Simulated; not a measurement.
# Ga2Ti6, PBE: a self-consistent calculation at fixed positions

Program: an electronic-structure code (development build), plane waves with its own PAW datasets. The cell is a slab in vacuum. It was generated, and needn't be a real material.

## Input

Lengths are in Å, energies in eV and positions fractional. Keys for the starting density, mixing and convergence are left out.

```yaml
crystal:
  lattice:
    - [4.644908, 0.0, 0.0]
    - [0.221669, -5.961442, 0.0]
    - [0.0, 0.0, 16.012149]
  atoms:
    - { symbol: Ga, position: [0.225996, 0.497316, 0.102221] }
    - { symbol: Ga, position: [0.709408, 0.990229, 0.210654] }
    - { symbol: Ti, position: [0.176838, 0.24607, 0.263851] }
    - { symbol: Ti, position: [0.739237, 0.743959, 0.048536] }
    - { symbol: Ti, position: [0.208956, 0.991663, 0.104678] }
    - { symbol: Ti, position: [0.733671, 0.238236, 0.055127] }
    - { symbol: Ti, position: [0.194173, 0.737806, 0.255858] }
    - { symbol: Ti, position: [0.708783, 0.490458, 0.207577] }
kpoints:
  mp_grid: { grid: [4, 3, 1], shift: [0.5, 0.0, 0.0] }
magnetization:
  spin_polarized: false
scf:
  occupations: { method: fermi_dirac, width: 0.1242 }
  lower_state_search: "off"
hamiltonian:
  pseudopotentials: { kind: paw }
  xc: pbe
basis:
  ecutwfc: 420
```

## Result

- Free energy: -22559.3365 eV per cell, -2819.9171 eV per atom (its zero depends on the PAW datasets)
- Energy extrapolated to zero smearing: -22558.9482 eV per cell
- Valence electrons: 98
- k-points at the start of the run: 6
- Spin: not polarised

Electrons near each atom are the smooth valence density's integral over a sphere (radii in Å: Ga 1.40, Ti 1.40). The spheres may overlap, only waves up to 11 Å⁻¹ are summed, and the values aren't ionic charges.

| Atom | Electrons |
|---|---|
| Ga 1 | 12.09 |
| Ga 2 | 12.08 |
| Ti 3 | 10.66 |
| Ti 4 | 10.66 |
| Ti 5 | 10.78 |
| Ti 6 | 10.69 |
| Ti 7 | 10.72 |
| Ti 8 | 10.79 |

Long-wave Fourier components of the smooth valence density, as its integral over the cell times exp(-iG·r), in electrons:

| h k l | d, Å | Re | Im |
|---|---|---|---|
| 0 0 1 | 16.012 | 46.6 | -69.6 |
| 0 0 2 | 8.006 | -18.4 | -44.6 |
| 0 1 0 | 5.961 | -0.18 | 0.44 |
| 0 1 1 | 5.587 | -0.64 | 0.71 |
| 0 1 -1 | 5.587 | -0.53 | 1.10 |
| 0 0 3 | 5.337 | -8.28 | -1.53 |
| 0 1 2 | 4.782 | -0.66 | 1.05 |
| 0 1 -2 | 4.782 | -2.01 | -0.30 |
| 1 0 0 | 4.642 | 4.72 | 1.25 |
| 1 0 1 | 4.458 | -3.80 | 3.15 |
| 1 0 -1 | 4.458 | 3.91 | 11.6 |
| 1 0 2 | 4.016 | 0.75 | 8.85 |
| 1 0 -2 | 4.016 | -6.28 | 8.03 |
| 0 0 4 | 4.003 | 15.2 | -14.8 |

This state isn't known to be the ground state.
